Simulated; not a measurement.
# OsO2K2Cl4, r2SCAN with spin-orbit coupling: a self-consistent calculation at fixed positions

Program: an electronic-structure code (development build), plane waves with its own PAW datasets. The cell matches entry 1010629 of the Crystallography Open Database, at 0.997 times its volume per atom.

## Input

Lengths are in Å, energies in eV and positions fractional. Keys for the starting density, mixing and convergence are left out.

```yaml
crystal:
  lattice:
    - [-3.491757, 3.491757, 4.37094]
    - [3.491757, -3.491757, 4.37094]
    - [3.491757, 3.491757, -4.37094]
  atoms:
    - { symbol: Os, position: [0.0, 0.0, 0.0] }
    - { symbol: O, position: [0.212, 0.212, 0.0] }
    - { symbol: O, position: [0.788, 0.788, 0.0] }
    - { symbol: K, position: [0.75, 0.25, 0.5] }
    - { symbol: K, position: [0.25, 0.75, 0.5] }
    - { symbol: Cl, position: [0.23, 0.23, 0.46] }
    - { symbol: Cl, position: [0.23, 0.77, 0.0] }
    - { symbol: Cl, position: [0.77, 0.77, 0.54] }
    - { symbol: Cl, position: [0.77, 0.23, 0.0] }
kpoints:
  mp_grid: { grid: [4, 4, 4], shift: [0.0, 0.0, 0.0] }
magnetization:
  noncollinear: true
  spin_orbit: true
scf:
  occupations: { method: fermi_dirac }
hamiltonian:
  pseudopotentials: { kind: paw_fr }
  xc: r2scan
basis:
  ecutwfc: 500
```

## Result

- Free energy: -19933.8523 eV per cell, -2214.8725 eV per atom (its zero depends on the PAW datasets)
- Energy extrapolated to zero smearing: -19933.8495 eV per cell
- Valence electrons: 74
- k-points at the start of the run: 13
- Spin: spinor wavefunctions, with every site's spin moment under 0.01 μB

Electrons near each atom are the smooth valence density's integral over a sphere (radii in Å: Os 1.40, O 0.95, K 1.40, Cl 1.28). The spheres may overlap, only waves up to 11 Å⁻¹ are summed, and the values aren't ionic charges.

| Atom | Electrons |
|---|---|
| Os 1 | 15.56 |
| O 2 | 5.56 |
| O 3 | 5.56 |
| K 4 | 7.80 |
| K 5 | 7.80 |
| Cl 6 | 6.34 |
| Cl 7 | 6.34 |
| Cl 8 | 6.34 |
| Cl 9 | 6.34 |

Long-wave Fourier components of the smooth valence density, as its integral over the cell times exp(-iG·r), in electrons:

| h k l | d, Å | Re | Im |
|---|---|---|---|
| 0 1 0 | 5.456 | 18.4 | 0.00 |
| 0 1 -1 | 5.456 | 18.4 | 0.00 |
| 1 0 0 | 5.456 | 18.4 | 0.00 |
| 1 0 -1 | 5.456 | 18.4 | 0.00 |
| 0 0 1 | 4.938 | 9.85 | 0.00 |
| 1 -1 0 | 4.938 | 9.85 | 0.00 |
| 1 1 -1 | 4.371 | 9.78 | 0.00 |
| 1 -1 1 | 3.492 | 14.7 | 0.00 |
| 1 -1 -1 | 3.492 | 14.7 | 0.00 |
| 0 2 -1 | 3.273 | 12.3 | 0.00 |
| 1 1 0 | 3.273 | 12.3 | 0.00 |
| 1 1 -2 | 3.273 | 12.3 | 0.00 |
| 2 0 -1 | 3.273 | 12.3 | 0.00 |
| 0 1 1 | 2.941 | 8.98 | 0.00 |

This state isn't known to be the ground state.
